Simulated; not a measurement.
# Ag4Hg2S4, PBE: a self-consistent calculation at fixed positions

Program: an electronic-structure code (development build), plane waves with its own PAW datasets. The cell is strained, with displaced atoms. It was generated, and needn't be a real material.

## Input

Lengths are in Å, energies in eV and positions fractional. Keys for the starting density, mixing and convergence are left out.

```yaml
crystal:
  lattice:
    - [3.923607, -0.004466, -0.001145]
    - [-0.00885, 7.806888, -0.009513]
    - [-1.883578, -0.005333, 6.118183]
  atoms:
    - { symbol: Ag, position: [0.639785, 0.15808, 0.414809] }
    - { symbol: Ag, position: [0.371839, 0.653634, 0.088746] }
    - { symbol: Ag, position: [0.363796, 0.844178, 0.583758] }
    - { symbol: Ag, position: [0.643957, 0.346679, 0.90495] }
    - { symbol: Hg, position: [0.01231, 0.002406, 0.999682] }
    - { symbol: Hg, position: [0.005531, 0.498608, 0.505135] }
    - { symbol: S, position: [0.214193, 0.375372, 0.242971] }
    - { symbol: S, position: [0.799262, 0.87007, 0.261348] }
    - { symbol: S, position: [0.789652, 0.627235, 0.760389] }
    - { symbol: S, position: [0.183192, 0.124164, 0.726012] }
kpoints:
  mp_grid: { grid: [5, 3, 3], shift: [0.0, 0.0, 0.0] }
magnetization:
  spin_polarized: false
scf:
  occupations: { method: tetrahedron }
  lower_state_search: "off"
hamiltonian:
  pseudopotentials: { kind: paw }
  xc: pbe
basis:
  ecutwfc: 420
```

## Result

- Free energy: -61597.1150 eV per cell, -6159.7115 eV per atom (its zero depends on the PAW datasets)
- Valence electrons: 140
- k-points at the start of the run: 23
- Spin: not polarised

Electrons near each atom are the smooth valence density's integral over a sphere (radii in Å: Ag 1.40, Hg 1.40, S 1.32). The spheres may overlap, only waves up to 11 Å⁻¹ are summed, and the values aren't ionic charges.

| Atom | Electrons |
|---|---|
| Ag 1 | 18.12 |
| Ag 2 | 18.09 |
| Ag 3 | 18.10 |
| Ag 4 | 18.05 |
| Hg 5 | 18.79 |
| Hg 6 | 18.81 |
| S 7 | 5.49 |
| S 8 | 5.47 |
| S 9 | 5.50 |
| S 10 | 5.51 |

Long-wave Fourier components of the smooth valence density, as its integral over the cell times exp(-iG·r), in electrons:

| h k l | d, Å | Re | Im |
|---|---|---|---|
| 0 1 0 | 7.807 | -0.70 | -0.36 |
| 0 0 1 | 6.118 | -1.38 | 0.98 |
| 0 1 -1 | 4.821 | 0.32 | 1.19 |
| 0 1 1 | 4.810 | 2.03 | -0.10 |
| 0 2 0 | 3.903 | 7.61 | 0.00 |
| 1 0 0 | 3.750 | -4.43 | -0.34 |
| 1 0 -1 | 3.722 | 1.06 | -1.02 |
| 1 -1 0 | 3.384 | -24.8 | 0.38 |
| 1 1 0 | 3.376 | 26.7 | -2.49 |
| 1 -1 -1 | 3.362 | 23.9 | 0.11 |
| 1 1 -1 | 3.358 | 22.7 | -2.61 |
| 0 2 -1 | 3.294 | 15.4 | -1.58 |
| 0 2 1 | 3.287 | -13.1 | -0.24 |
| 0 0 2 | 3.059 | 37.4 | -0.55 |

This state isn't known to be the ground state.
